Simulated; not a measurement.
# O6Si2In2, a composed functional: a self-consistent calculation at fixed positions

Program: an electronic-structure code (development build), plane waves with its own PAW datasets. The cell is a known structure type with other elements put in, then strained and with its atoms displaced. It was generated, and needn't be a real material.

## Input

Lengths are in Å, energies in eV and positions fractional. Keys for the starting density, mixing and convergence are left out.

```yaml
crystal:
  lattice:
    - [1.576158, 2.747299, -0.004096]
    - [-1.584372, 2.752041, -0.000235]
    - [-0.014043, -0.009093, 11.519845]
  atoms:
    - { symbol: O, position: [0.361512, 0.374105, 0.083337] }
    - { symbol: O, position: [0.655181, 0.648453, 0.596924] }
    - { symbol: O, position: [0.346516, 0.331365, 0.403176] }
    - { symbol: O, position: [0.622202, 0.671251, 0.906397] }
    - { symbol: O, position: [0.027258, 0.965461, 0.25601] }
    - { symbol: O, position: [0.937296, 0.099638, 0.757875] }
    - { symbol: Si, position: [0.340808, 0.313274, 0.249567] }
    - { symbol: Si, position: [0.679211, 0.694887, 0.75273] }
    - { symbol: In, position: [0.059559, 0.945227, 0.014891] }
    - { symbol: In, position: [0.97307, 0.986911, 0.5041] }
kpoints:
  mp_grid: { grid: [7, 7, 2], shift: [0.0, 0.5, 0.0] }
magnetization:
  spin_polarized: false
scf:
  occupations: { method: gaussian, width: 0.0152 }
  lower_state_search: "off"
hamiltonian:
  pseudopotentials: { kind: paw }
  xc: { exchange: r2scan, correlation: pbesol }
basis:
  ecutwfc: 500
```

## Result

- Free energy: -15942.2782 eV per cell, -1594.2278 eV per atom (its zero depends on the PAW datasets)
- Energy extrapolated to zero smearing: -15942.2778 eV per cell
- Valence electrons: 70
- k-points at the start of the run: 50
- Spin: not polarised

Electrons near each atom are the smooth valence density's integral over a sphere (radii in Å: O 0.95, Si 1.40, In 1.40). The spheres may overlap, only waves up to 11 Å⁻¹ are summed, and the values aren't ionic charges.

| Atom | Electrons |
|---|---|
| O 1 | 6.04 |
| O 2 | 5.91 |
| O 3 | 5.91 |
| O 4 | 5.90 |
| O 5 | 5.93 |
| O 6 | 5.97 |
| Si 7 | 5.13 |
| Si 8 | 5.55 |
| In 9 | 12.42 |
| In 10 | 11.84 |

Long-wave Fourier components of the smooth valence density, as its integral over the cell times exp(-iG·r), in electrons:

| h k l | d, Å | Re | Im |
|---|---|---|---|
| 0 0 1 | 11.520 | 0.44 | -0.51 |
| 0 0 2 | 5.760 | 13.8 | -1.13 |
| 0 0 3 | 3.840 | 0.97 | -1.78 |
| 0 0 4 | 2.880 | 12.2 | -5.58 |
| 1 1 0 | 2.750 | 16.3 | 0.75 |
| 0 1 0 | 2.744 | 11.0 | 1.73 |
| 1 0 0 | 2.737 | 10.2 | -0.66 |
| 1 1 -1 | 2.675 | -9.18 | -0.79 |
| 1 1 1 | 2.674 | 12.3 | -2.33 |
| 0 1 1 | 2.670 | -5.97 | 1.34 |
| 0 1 -1 | 2.668 | 4.21 | 3.25 |
| 1 0 -1 | 2.664 | 9.46 | -2.94 |
| 1 0 1 | 2.661 | -12.1 | -4.74 |
| 1 1 -2 | 2.483 | 3.44 | 4.44 |

This state isn't known to be the ground state.
